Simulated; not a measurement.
# Cr4Si2O8, a composed functional: a self-consistent calculation at fixed positions

Program: an electronic-structure code (development build), plane waves with its own PAW datasets. The cell matches entry 9006276 of the Crystallography Open Database, at 1.026 times its volume per atom.

## Input

Lengths are in Å, energies in eV and positions fractional. Keys for the starting density, mixing and convergence are left out.

```yaml
crystal:
  lattice:
    - [0.0, 5.63283888, 4.83801803]
    - [2.87567797, 0.0, 4.83801803]
    - [2.87567797, 5.63283888, 0.0]
  atoms:
    - { symbol: Cr, position: [0.4816, 0.4816, 0.7684] }
    - { symbol: Cr, position: [0.7684, 0.7684, 0.4816] }
    - { symbol: Cr, position: [0.5184, 0.5184, 0.2316] }
    - { symbol: Cr, position: [0.2316, 0.2316, 0.5184] }
    - { symbol: Si, position: [0.125, 0.125, 0.125] }
    - { symbol: Si, position: [0.875, 0.875, 0.875] }
    - { symbol: O, position: [0.3229, 0.1401, 0.7747] }
    - { symbol: O, position: [0.1401, 0.3229, 0.2623] }
    - { symbol: O, position: [0.2623, 0.7747, 0.1401] }
    - { symbol: O, position: [0.7747, 0.2623, 0.3229] }
    - { symbol: O, position: [0.6771, 0.8599, 0.2253] }
    - { symbol: O, position: [0.8599, 0.6771, 0.7377] }
    - { symbol: O, position: [0.7377, 0.2253, 0.8599] }
    - { symbol: O, position: [0.2253, 0.7377, 0.6771] }
kpoints:
  mp_grid: { grid: [4, 4, 4], shift: [0.0, 0.5, 0.5] }
magnetization:
  spin_polarized: false
scf:
  occupations: { method: fermi_dirac, width: 0.0453 }
  lower_state_search: "off"
hamiltonian:
  pseudopotentials: { kind: paw }
  xc: { exchange: { b88: 0.1, pbe: 0.9 }, correlation: pbe }
basis:
  ecutwfc: 420
```

## Result

- Free energy: -19325.9592 eV per cell, -1380.4257 eV per atom (its zero depends on the PAW datasets)
- Energy extrapolated to zero smearing: -19325.8858 eV per cell
- Valence electrons: 112
- k-points at the start of the run: 15
- Spin: not polarised

Electrons near each atom are the smooth valence density's integral over a sphere (radii in Å: Cr 1.40, Si 1.40, O 0.95). The spheres may overlap, only waves up to 11 Å⁻¹ are summed, and the values aren't ionic charges.

| Atom | Electrons |
|---|---|
| Cr 1 | 13.34 |
| Cr 2 | 13.34 |
| Cr 3 | 13.34 |
| Cr 4 | 13.34 |
| Si 5 | 6.85 |
| Si 6 | 6.85 |
| O 7 | 5.81 |
| O 8 | 5.81 |
| O 9 | 5.81 |
| O 10 | 5.81 |
| O 11 | 5.81 |
| O 12 | 5.81 |
| O 13 | 5.81 |
| O 14 | 5.81 |

Long-wave Fourier components of the smooth valence density, as its integral over the cell times exp(-iG·r), in electrons:

| h k l | d, Å | Re | Im |
|---|---|---|---|
| 0 0 1 | 4.527 | -14.3 | 0.00 |
| 0 1 0 | 4.527 | -14.3 | 0.00 |
| 1 0 0 | 4.527 | -14.3 | 0.00 |
| 1 1 1 | 4.527 | 14.3 | 0.00 |
| 0 1 -1 | 3.670 | -1.01 | 0.00 |
| 2 1 1 | 3.670 | 1.01 | 0.00 |
| 1 0 2 | 2.990 | 0.39 | 0.00 |
| 1 -1 1 | 2.990 | -0.39 | 0.00 |
| 2 0 1 | 2.990 | 0.39 | 0.00 |
| 2 1 2 | 2.990 | 0.39 | 0.00 |
| 2 0 2 | 2.816 | -26.0 | 0.00 |
| 1 1 -1 | 2.729 | 27.3 | 0.00 |
| 1 2 0 | 2.729 | -27.3 | 0.00 |
| 2 1 0 | 2.729 | -27.3 | 0.00 |

This state isn't known to be the ground state.
